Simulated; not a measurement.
# LaO6Ba2Ru, PBE: a self-consistent calculation at fixed positions

Program: an electronic-structure code (development build), plane waves with its own PAW datasets. The cell is strained, with displaced atoms. It was generated, and needn't be a real material.

## Input

Lengths are in Å, energies in eV and positions fractional. Keys for the starting density, mixing and convergence are left out.

```yaml
crystal:
  lattice:
    - [2.979987, 3.088978, 4.196302]
    - [2.886236, -2.9663, 4.191876]
    - [5.974498, 0.096431, -0.042302]
  atoms:
    - { symbol: La, position: [0.507102, 0.489792, 0.008342] }
    - { symbol: O, position: [0.203549, 0.748036, 0.295488] }
    - { symbol: O, position: [0.794567, 0.247442, 0.699902] }
    - { symbol: O, position: [0.798647, 0.24216, 0.242721] }
    - { symbol: O, position: [0.197657, 0.748307, 0.762101] }
    - { symbol: Ba, position: [0.753457, 0.742012, 0.256721] }
    - { symbol: Ba, position: [0.267319, 0.248696, 0.732202] }
    - { symbol: Ru, position: [0.995043, 0.997157, 0.501945] }
    - { symbol: O, position: [0.266755, 0.185702, 0.280905] }
    - { symbol: O, position: [0.745699, 0.802536, 0.725952] }
kpoints:
  mp_grid: { grid: [4, 4, 4], shift: [0.5, 0.5, 0.5] }
magnetization:
  spin_polarized: false
scf:
  occupations: { method: fermi_dirac }
  lower_state_search: "off"
hamiltonian:
  pseudopotentials: { kind: paw }
  xc: pbe
basis:
  ecutwfc: 420
```

## Result

- Free energy: -27440.7998 eV per cell, -2744.0800 eV per atom (its zero depends on the PAW datasets)
- Energy extrapolated to zero smearing: -27440.6731 eV per cell
- Valence electrons: 83
- k-points at the start of the run: 32
- Spin: not polarised

Electrons near each atom are the smooth valence density's integral over a sphere (radii in Å: La 1.40, O 0.95, Ba 1.40, Ru 1.40). The spheres may overlap, only waves up to 11 Å⁻¹ are summed, and the values aren't ionic charges.

| Atom | Electrons |
|---|---|
| La 1 | 8.52 |
| O 2 | 5.70 |
| O 3 | 5.71 |
| O 4 | 5.68 |
| O 5 | 5.64 |
| Ba 6 | 7.37 |
| Ba 7 | 7.36 |
| Ru 8 | 16.10 |
| O 9 | 5.68 |
| O 10 | 5.71 |

Long-wave Fourier components of the smooth valence density, as the integral over the cell of the density times exp(-iG·r), in electrons:

| h k l | d, Å | Re | Im |
|---|---|---|---|
| 1 0 0 | 4.927 | 10.8 | 0.80 |
| 0 0 1 | 4.919 | -10.9 | -0.29 |
| 0 1 0 | 4.907 | 9.40 | -0.08 |
| 1 1 1 | 4.827 | -9.47 | -0.71 |
| 1 0 1 | 4.320 | -17.8 | 0.44 |
| 1 1 0 | 4.215 | 17.4 | 1.76 |
| 0 1 1 | 4.185 | -18.1 | 0.53 |
| 0 1 -1 | 3.034 | -12.4 | 0.14 |
| 1 -1 0 | 3.026 | 11.4 | -1.39 |
| 2 1 1 | 3.000 | -12.3 | -0.49 |
| 1 0 -1 | 2.995 | -12.1 | -0.21 |
| 1 1 2 | 2.986 | 11.7 | -0.83 |
| 1 2 1 | 2.945 | -11.7 | -0.76 |
| 1 -1 1 | 2.605 | -7.66 | -0.13 |

This state isn't known to be the ground state.
